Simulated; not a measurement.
# Au2SrSi2, PBEsol with spin-orbit coupling: a self-consistent calculation at fixed positions

Program: an electronic-structure code (development build), plane waves with its own PAW datasets. The cell is strained, with displaced atoms. It was generated, and needn't be a real material.

## Input

Lengths are in Å, energies in eV and positions fractional. Keys for the starting density, mixing and convergence are left out.

```yaml
crystal:
  lattice:
    - [0.036003, 4.482772, -0.037215]
    - [4.391452, 0.036003, -0.068983]
    - [2.293761, 2.302564, -5.399228]
  atoms:
    - { symbol: Au, position: [0.713552, 0.255441, 0.513851] }
    - { symbol: Au, position: [0.269959, 0.80438, 0.457569] }
    - { symbol: Sr, position: [0.040571, 0.019184, 0.006176] }
    - { symbol: Si, position: [0.405092, 0.336926, 0.24278] }
    - { symbol: Si, position: [0.664408, 0.703474, 0.675446] }
kpoints:
  mp_grid: { grid: [5, 5, 4], shift: [0.0, 0.0, 0.5] }
magnetization:
  noncollinear: true
  spin_orbit: true
scf:
  occupations: { method: fermi_dirac, width: 0.0151 }
hamiltonian:
  pseudopotentials: { kind: paw_fr }
  xc: pbesol
basis:
  ecutwfc: 420
```

## Result

- Free energy: -30824.7658 eV per cell, -6164.9532 eV per atom (its zero depends on the PAW datasets)
- Energy extrapolated to zero smearing: -30824.7651 eV per cell
- Valence electrons: 56
- k-points at the start of the run: 50
- Spin: spinor wavefunctions, with every site's spin moment under 0.01 μB

Electrons near each atom are the smooth valence density's integral over a sphere (radii in Å: Au 1.40, Sr 1.40, Si 1.40). The spheres may overlap, only waves up to 11 Å⁻¹ are summed, and the values aren't ionic charges.

| Atom | Electrons |
|---|---|
| Au 1 | 18.12 |
| Au 2 | 18.16 |
| Sr 3 | 8.04 |
| Si 4 | 3.60 |
| Si 5 | 3.66 |

Long-wave Fourier components of the smooth valence density, as its integral over the cell times exp(-iG·r), in electrons:

| h k l | d, Å | Re | Im |
|---|---|---|---|
| 0 0 1 | 5.344 | -25.2 | -3.43 |
| 1 0 1 | 4.157 | 3.68 | -1.95 |
| 1 0 0 | 4.110 | -1.78 | -1.26 |
| 0 1 1 | 4.105 | 3.62 | -1.48 |
| 0 1 0 | 4.018 | 8.89 | -1.37 |
| 1 1 1 | 3.161 | -17.3 | -1.07 |
| 1 -1 0 | 3.111 | -16.5 | -6.61 |
| 1 0 2 | 2.811 | 9.25 | -0.04 |
| 0 1 2 | 2.808 | 0.93 | -0.33 |
| 1 0 -1 | 2.767 | 12.7 | -1.78 |
| 1 1 2 | 2.761 | 25.2 | -0.87 |
| 0 1 -1 | 2.726 | -1.35 | 1.05 |
| 1 -1 -1 | 2.701 | 24.6 | 2.67 |
| 1 1 0 | 2.682 | 22.7 | -3.95 |

This state isn't known to be the ground state.
